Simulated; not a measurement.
# Sb2Cd2Br2S4Lu2Si2Al, r2SCAN: a self-consistent calculation at fixed positions

Program: an electronic-structure code (development build), plane waves with its own PAW datasets. The cell is a stack of two films. It was generated, and needn't be a real material.

## Input

Lengths are in Å, energies in eV and positions fractional. Keys for the starting density, mixing and convergence are left out.

```yaml
crystal:
  lattice:
    - [4.033265, -0.017294, 0.032558]
    - [1.99147, 5.691853, 0.098159]
    - [0.128606, 0.222292, 15.460185]
  atoms:
    - { symbol: Sb, position: [0.536173, 0.65334, 0.3235] }
    - { symbol: Sb, position: [0.154306, 0.539884, 0.582607] }
    - { symbol: Cd, position: [0.878532, 0.066334, 0.128662] }
    - { symbol: Cd, position: [0.845656, 0.123843, 0.459681] }
    - { symbol: Br, position: [0.525359, 0.770404, 0.066223] }
    - { symbol: Br, position: [0.226575, 0.323244, 0.157726] }
    - { symbol: S, position: [0.510501, 0.795126, 0.490101] }
    - { symbol: S, position: [0.205191, 0.374351, 0.426817] }
    - { symbol: S, position: [0.942859, 0.924682, 0.303347] }
    - { symbol: S, position: [0.797188, 0.251122, 0.629325] }
    - { symbol: Lu, position: [0.844822, 0.914371, 0.936804] }
    - { symbol: Lu, position: [0.090821, 0.358607, 0.828936] }
    - { symbol: Si, position: [0.376843, 0.759878, 0.830661] }
    - { symbol: Si, position: [0.518409, 0.505495, 0.935695] }
    - { symbol: Al, position: [0.769657, 0.93646, 0.75351] }
kpoints:
  mp_grid: { grid: [5, 3, 2], shift: [0.5, 0.5, 0.0] }
magnetization:
  spin_polarized: false
scf:
  occupations: { method: gaussian, width: 0.2272 }
  lower_state_search: "off"
hamiltonian:
  pseudopotentials: { kind: paw }
  xc: r2scan
basis:
  ecutwfc: 500
```

## Result

- Free energy: -70053.2299 eV per cell, -4670.2153 eV per atom (its zero depends on the PAW datasets)
- Energy extrapolated to zero smearing: -70053.1513 eV per cell
- Valence electrons: 169
- k-points at the start of the run: 16
- Spin: not polarised

Electrons near each atom are the smooth valence density's integral over a sphere (radii in Å: Sb 1.40, Cd 1.40, Br 1.40, S 1.32, Lu 1.40, Si 1.40, Al 1.40). The spheres may overlap, only waves up to 11 Å⁻¹ are summed, and the values aren't ionic charges.

| Atom | Electrons |
|---|---|
| Sb 1 | 12.90 |
| Sb 2 | 12.89 |
| Cd 3 | 18.77 |
| Cd 4 | 18.73 |
| Br 5 | 6.22 |
| Br 6 | 6.21 |
| S 7 | 5.27 |
| S 8 | 5.40 |
| S 9 | 5.36 |
| S 10 | 5.26 |
| Lu 11 | 22.99 |
| Lu 12 | 22.82 |
| Si 13 | 3.71 |
| Si 14 | 3.52 |
| Al 15 | 2.00 |

Long-wave Fourier components of the smooth valence density, as its integral over the cell times exp(-iG·r), in electrons:

| h k l | d, Å | Re | Im |
|---|---|---|---|
| 0 0 1 | 15.454 | 8.04 | 1.19 |
| 0 0 2 | 7.727 | 21.6 | 23.8 |
| 0 1 0 | 5.699 | 13.8 | -9.18 |
| 0 1 1 | 5.397 | 29.1 | -12.5 |
| 0 1 -1 | 5.297 | 11.3 | 25.6 |
| 0 0 3 | 5.151 | -30.6 | 4.50 |
| 0 1 2 | 4.651 | 15.8 | 3.08 |
| 0 1 -2 | 4.524 | 28.3 | 9.23 |
| 0 1 3 | 3.877 | -25.8 | 27.9 |
| 0 0 4 | 3.864 | -26.9 | -2.80 |
| 1 0 0 | 3.813 | 38.2 | 20.7 |
| 1 1 0 | 3.791 | 11.6 | 18.2 |
| 0 1 -3 | 3.768 | 20.1 | 48.2 |
| 1 0 1 | 3.707 | 25.7 | 26.0 |

This state isn't known to be the ground state.
